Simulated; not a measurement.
# F11NaYb2Ag, PBE: a self-consistent calculation at fixed positions

Program: an electronic-structure code (development build), plane waves with its own PAW datasets. The cell is a known structure type with other elements put in, then strained and with its atoms displaced. It was generated, and needn't be a real material.

## Input

Lengths are in Å, energies in eV and positions fractional. Keys for the starting density, mixing and convergence are left out.

```yaml
crystal:
  lattice:
    - [7.758654, 0.103014, -0.168531]
    - [-0.578192, 5.752187, 0.12947]
    - [-2.265786, -1.841631, 5.200625]
  atoms:
    - { symbol: F, position: [0.341133, 0.719484, 0.601859] }
    - { symbol: F, position: [0.656276, 0.286067, 0.399203] }
    - { symbol: F, position: [0.006651, 0.343695, 0.35228] }
    - { symbol: F, position: [0.980616, 0.654279, 0.642302] }
    - { symbol: Na, position: [0.997135, 0.990168, 0.994208] }
    - { symbol: F, position: [0.512292, 0.515602, 0.004889] }
    - { symbol: F, position: [0.310707, 0.209915, 0.516283] }
    - { symbol: F, position: [0.686694, 0.774318, 0.466934] }
    - { symbol: Yb, position: [0.231008, 0.518765, 0.73003] }
    - { symbol: Yb, position: [0.766942, 0.493619, 0.260557] }
    - { symbol: F, position: [0.100382, 0.263438, 0.842373] }
    - { symbol: F, position: [0.894315, 0.744645, 0.166264] }
    - { symbol: F, position: [0.720257, 0.205891, 0.944658] }
    - { symbol: F, position: [0.2798, 0.799062, 0.05743] }
    - { symbol: Ag, position: [0.501427, 0.013623, 0.500155] }
kpoints:
  mp_grid: { grid: [3, 4, 4], shift: [0.5, 0.0, 0.5] }
magnetization:
  spin_polarized: false
scf:
  occupations: { method: fermi_dirac }
  lower_state_search: "off"
hamiltonian:
  pseudopotentials: { kind: paw }
  xc: pbe
basis:
  ecutwfc: 420
```

## Result

- Free energy: -45564.3830 eV per cell, -3037.6255 eV per atom (its zero depends on the PAW datasets)
- Energy extrapolated to zero smearing: -45564.0277 eV per cell
- Valence electrons: 153
- k-points at the start of the run: 24
- Spin: not polarised

Electrons near each atom are the smooth valence density's integral over a sphere (radii in Å: F 0.96, Na 1.40, Yb 1.40, Ag 1.40). The spheres may overlap, only waves up to 11 Å⁻¹ are summed, and the values aren't ionic charges.

| Atom | Electrons |
|---|---|
| F 1 | 6.75 |
| F 2 | 6.71 |
| F 3 | 6.76 |
| F 4 | 6.77 |
| Na 5 | 8.30 |
| F 6 | 6.77 |
| F 7 | 6.69 |
| F 8 | 6.68 |
| Yb 9 | 22.65 |
| Yb 10 | 22.84 |
| F 11 | 6.64 |
| F 12 | 6.69 |
| F 13 | 6.67 |
| F 14 | 6.67 |
| Ag 15 | 17.81 |

Long-wave Fourier components of the smooth valence density, as its integral over the cell times exp(-iG·r), in electrons:

| h k l | d, Å | Re | Im |
|---|---|---|---|
| 1 0 0 | 6.942 | -1.48 | 1.49 |
| 0 1 0 | 5.472 | -28.0 | 1.44 |
| 1 0 -1 | 5.465 | -27.5 | 0.60 |
| 0 0 1 | 5.186 | -17.7 | -1.07 |
| 1 -1 0 | 4.823 | -19.4 | -2.52 |
| 0 1 -1 | 4.538 | -1.57 | 1.18 |
| 1 1 -1 | 4.225 | 79.2 | -4.17 |
| 1 1 0 | 3.913 | -7.66 | -0.34 |
| 2 0 -1 | 3.746 | -11.5 | -1.53 |
| 1 -1 -1 | 3.587 | 59.8 | 3.23 |
| 1 0 1 | 3.484 | 63.1 | 2.00 |
| 1 -1 1 | 3.479 | -18.6 | -1.26 |
| 2 0 0 | 3.471 | -16.8 | -0.52 |
| 0 1 1 | 3.286 | -3.91 | 1.85 |

This state isn't known to be the ground state.
